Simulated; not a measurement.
# Cd4As3SbCa2, r2SCAN: a self-consistent calculation at fixed positions

Program: an electronic-structure code (development build), plane waves with its own PAW datasets. The cell is a crystal's, with a point defect. It was generated, and needn't be a real material.

## Input

Lengths are in Å, energies in eV and positions fractional. Keys for the starting density, mixing and convergence are left out.

```yaml
crystal:
  lattice:
    - [6.80297, 3.982487, -0.037866]
    - [-2.126119, 3.737336, -0.072159]
    - [2.366445, 3.739931, 7.509418]
  atoms:
    - { symbol: Cd, position: [0.358109, 0.779945, 0.613621] }
    - { symbol: Cd, position: [0.834166, 0.167271, 0.68996] }
    - { symbol: Cd, position: [0.134736, 0.799547, 0.384147] }
    - { symbol: Cd, position: [0.659114, 0.262201, 0.341354] }
    - { symbol: As, position: [0.06086, 0.328369, 0.273613] }
    - { symbol: As, position: [0.533773, 0.736439, 0.262871] }
    - { symbol: As, position: [0.438458, 0.090554, 0.755446] }
    - { symbol: Sb, position: [0.968847, 0.655136, 0.719893] }
    - { symbol: Ca, position: [0.000112, 0.96931, 0.988233] }
    - { symbol: Ca, position: [0.487566, 0.472922, 0.99543] }
kpoints:
  mp_grid: { grid: [3, 4, 3], shift: [0.5, 0.0, 0.0] }
magnetization:
  spin_polarized: false
scf:
  occupations: { method: fermi_dirac, width: 0.0907 }
  lower_state_search: "off"
hamiltonian:
  pseudopotentials: { kind: paw }
  xc: r2scan
basis:
  ecutwfc: 500
```

## Result

- Free energy: -57812.1163 eV per cell, -5781.2116 eV per atom (its zero depends on the PAW datasets)
- Energy extrapolated to zero smearing: -57812.1148 eV per cell
- Valence electrons: 160
- k-points at the start of the run: 19
- Spin: not polarised

Electrons near each atom are the smooth valence density's integral over a sphere (radii in Å: Cd 1.40, As 1.40, Sb 1.40, Ca 1.40). The spheres may overlap, only waves up to 11 Å⁻¹ are summed, and the values aren't ionic charges.

| Atom | Electrons |
|---|---|
| Cd 1 | 18.93 |
| Cd 2 | 19.00 |
| Cd 3 | 18.98 |
| Cd 4 | 18.81 |
| As 5 | 14.18 |
| As 6 | 14.24 |
| As 7 | 14.27 |
| Sb 8 | 13.60 |
| Ca 9 | 8.33 |
| Ca 10 | 8.35 |

Long-wave Fourier components of the smooth valence density, as its integral over the cell times exp(-iG·r), in electrons:

| h k l | d, Å | Re | Im |
|---|---|---|---|
| 0 0 1 | 7.561 | -32.6 | 1.90 |
| 1 0 0 | 7.016 | -0.37 | -2.33 |
| 1 0 1 | 6.963 | -3.19 | 8.48 |
| 1 0 -1 | 4.264 | -0.92 | 3.53 |
| 1 0 2 | 4.229 | -1.85 | -10.7 |
| 0 1 0 | 4.170 | 11.7 | 5.46 |
| 0 1 1 | 4.099 | -7.55 | 7.44 |
| 2 0 1 | 3.941 | -50.3 | 2.22 |
| 1 1 1 | 3.793 | -26.1 | -3.94 |
| 0 0 2 | 3.781 | -44.4 | 7.09 |
| 1 -1 0 | 3.754 | -36.7 | -0.35 |
| 2 0 0 | 3.508 | 29.6 | -0.49 |
| 2 0 2 | 3.482 | 38.6 | 1.06 |
| 1 1 0 | 3.436 | 34.4 | -4.78 |

This state isn't known to be the ground state.
